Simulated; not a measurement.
# Sc2P2F8, r2SCAN: a self-consistent calculation at fixed positions

Program: an electronic-structure code (development build), plane waves with its own PAW datasets. The cell is a known structure type with other elements put in, then strained and with its atoms displaced. It was generated, and needn't be a real material.

## Input

Lengths are in Å, energies in eV and positions fractional. Keys for the starting density, mixing and convergence are left out.

```yaml
crystal:
  lattice:
    - [-3.57538, 3.483432, 3.224708]
    - [3.508371, -3.404616, 3.059217]
    - [3.574263, 3.403499, -3.135263]
  atoms:
    - { symbol: Sc, position: [0.882534, 0.134042, 0.755743] }
    - { symbol: Sc, position: [0.121731, 0.877232, 0.265368] }
    - { symbol: P, position: [0.634341, 0.372701, 0.233974] }
    - { symbol: P, position: [0.385231, 0.646312, 0.758038] }
    - { symbol: F, position: [0.258557, 0.190044, 0.063309] }
    - { symbol: F, position: [0.218537, 0.641827, 0.939257] }
    - { symbol: F, position: [0.672346, 0.211759, 0.422588] }
    - { symbol: F, position: [0.184785, 0.252702, 0.562259] }
    - { symbol: F, position: [0.731057, 0.814569, 0.93255] }
    - { symbol: F, position: [0.796877, 0.738125, 0.427079] }
    - { symbol: F, position: [0.380533, 0.787747, 0.576139] }
    - { symbol: F, position: [0.776989, 0.380666, 0.063093] }
kpoints:
  mp_grid: { grid: [4, 4, 4], shift: [0.0, 0.5, 0.5] }
magnetization:
  spin_polarized: false
scf:
  occupations: { method: fermi_dirac }
  lower_state_search: "off"
hamiltonian:
  pseudopotentials: { kind: paw }
  xc: r2scan
basis:
  ecutwfc: 500
```

## Result

- Free energy: -12269.4103 eV per cell, -1022.4509 eV per atom (its zero depends on the PAW datasets)
- Energy extrapolated to zero smearing: -12269.2241 eV per cell
- Valence electrons: 88
- k-points at the start of the run: 32
- Spin: not polarised

Electrons near each atom are the smooth valence density's integral over a sphere (radii in Å: Sc 1.40, P 1.39, F 0.96). The spheres may overlap, only waves up to 11 Å⁻¹ are summed, and the values aren't ionic charges.

| Atom | Electrons |
|---|---|
| Sc 1 | 9.58 |
| Sc 2 | 9.56 |
| P 3 | 8.18 |
| P 4 | 8.32 |
| F 5 | 6.81 |
| F 6 | 6.84 |
| F 7 | 6.86 |
| F 8 | 6.80 |
| F 9 | 6.87 |
| F 10 | 6.82 |
| F 11 | 6.96 |
| F 12 | 6.95 |

Long-wave Fourier components of the smooth valence density, as its integral over the cell times exp(-iG·r), in electrons:

| h k l | d, Å | Re | Im |
|---|---|---|---|
| 0 0 1 | 4.937 | 0.55 | -0.29 |
| 1 -1 0 | 4.936 | 0.80 | 1.89 |
| 1 0 -1 | 4.750 | 0.93 | 0.30 |
| 1 0 0 | 4.700 | 5.83 | 1.46 |
| 0 1 0 | 4.650 | 6.18 | 0.26 |
| 0 1 -1 | 4.582 | -5.02 | -0.56 |
| 1 -1 -1 | 3.541 | 26.8 | -0.98 |
| 1 -1 1 | 3.443 | -26.6 | -1.79 |
| 1 1 -1 | 3.141 | -1.79 | 1.56 |
| 2 -1 -1 | 2.850 | -1.95 | 2.97 |
| 1 0 -2 | 2.823 | 6.55 | -2.08 |
| 2 -1 0 | 2.813 | 8.00 | -2.69 |
| 0 1 1 | 2.807 | -5.43 | 0.23 |
| 1 0 1 | 2.792 | 3.93 | -1.17 |

This state isn't known to be the ground state.
